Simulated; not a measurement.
# K4SePt2, a composed functional: a self-consistent calculation at fixed positions

Program: an electronic-structure code (development build), plane waves with its own PAW datasets. The cell is a known structure type with other elements put in, at an estimated volume. It was generated, and needn't be a real material.

## Input

Lengths are in Å, energies in eV and positions fractional. Keys for the starting density, mixing and convergence are left out.

```yaml
crystal:
  lattice:
    - [5.659575, 0.0, 0.0]
    - [-2.829788, 4.901337, 0.0]
    - [-2.829788, 1.633779, 9.022253]
  atoms:
    - { symbol: K, position: [0.20859, 0.79141, 0.62577] }
    - { symbol: K, position: [0.79141, 0.20859, 0.37423] }
    - { symbol: K, position: [0.39171, 0.60829, 0.17513] }
    - { symbol: K, position: [0.60829, 0.39171, 0.82487] }
    - { symbol: Se, position: [0.0, 0.0, 0.0] }
    - { symbol: Pt, position: [0.0892, 0.9108, 0.2676] }
    - { symbol: Pt, position: [0.9108, 0.0892, 0.7324] }
kpoints:
  mp_grid: { grid: [3, 3, 1], shift: [0, 0, 0] }
magnetization:
  spin_polarized: false
scf:
  occupations: { method: fermi_dirac }
hamiltonian:
  pseudopotentials: { kind: paw }
  xc: { preset: r2scan0, exx: 0.095 }
basis:
  ecutwfc: 500
```

## Result

The hybrid ran on the mesh above. Its free energy and density were then corrected to a 4×4×2 mesh, by adding the change that an r2SCAN run showed between the two meshes.

- Free energy: -36720.8143 eV per cell, -5245.8306 eV per atom (its zero depends on the PAW datasets)
- Valence electrons: 88
- k-points at the start of the run: 4
- Spin: not polarised

Electrons near each atom are the smooth valence density's integral over a sphere (radii in Å: K 1.40, Se 1.40, Pt 1.40). The spheres may overlap, only waves up to 11 Å⁻¹ are summed, and the values aren't ionic charges.

| Atom | Electrons |
|---|---|
| K 1 | 7.84 |
| K 2 | 7.84 |
| K 3 | 7.82 |
| K 4 | 7.82 |
| Se 5 | 15.13 |
| Pt 6 | 16.98 |
| Pt 7 | 16.98 |

Long-wave Fourier components of the smooth valence density, as its integral over the cell times exp(-iG·r), in electrons:

| h k l | d, Å | Re | Im |
|---|---|---|---|
| 0 0 1 | 9.022 | 7.39 | 0.00 |
| 1 0 0 | 4.823 | 31.8 | 0.00 |
| 1 -1 -1 | 4.823 | 31.8 | 0.00 |
| 0 1 0 | 4.823 | 31.8 | 0.00 |
| 1 0 -1 | 4.608 | 17.3 | 0.00 |
| 1 -1 0 | 4.608 | 17.3 | 0.00 |
| 0 1 1 | 4.608 | 17.3 | 0.00 |
| 0 0 2 | 4.511 | -22.8 | 0.00 |
| 1 -1 -2 | 3.969 | -9.32 | 0.00 |
| 0 1 -1 | 3.969 | -9.33 | 0.00 |
| 1 0 1 | 3.969 | -9.33 | 0.00 |
| 0 1 2 | 3.633 | 10.6 | 0.00 |
| 1 0 -2 | 3.633 | 10.6 | 0.00 |
| 1 -1 1 | 3.633 | 10.6 | 0.00 |

This state isn't known to be the ground state.
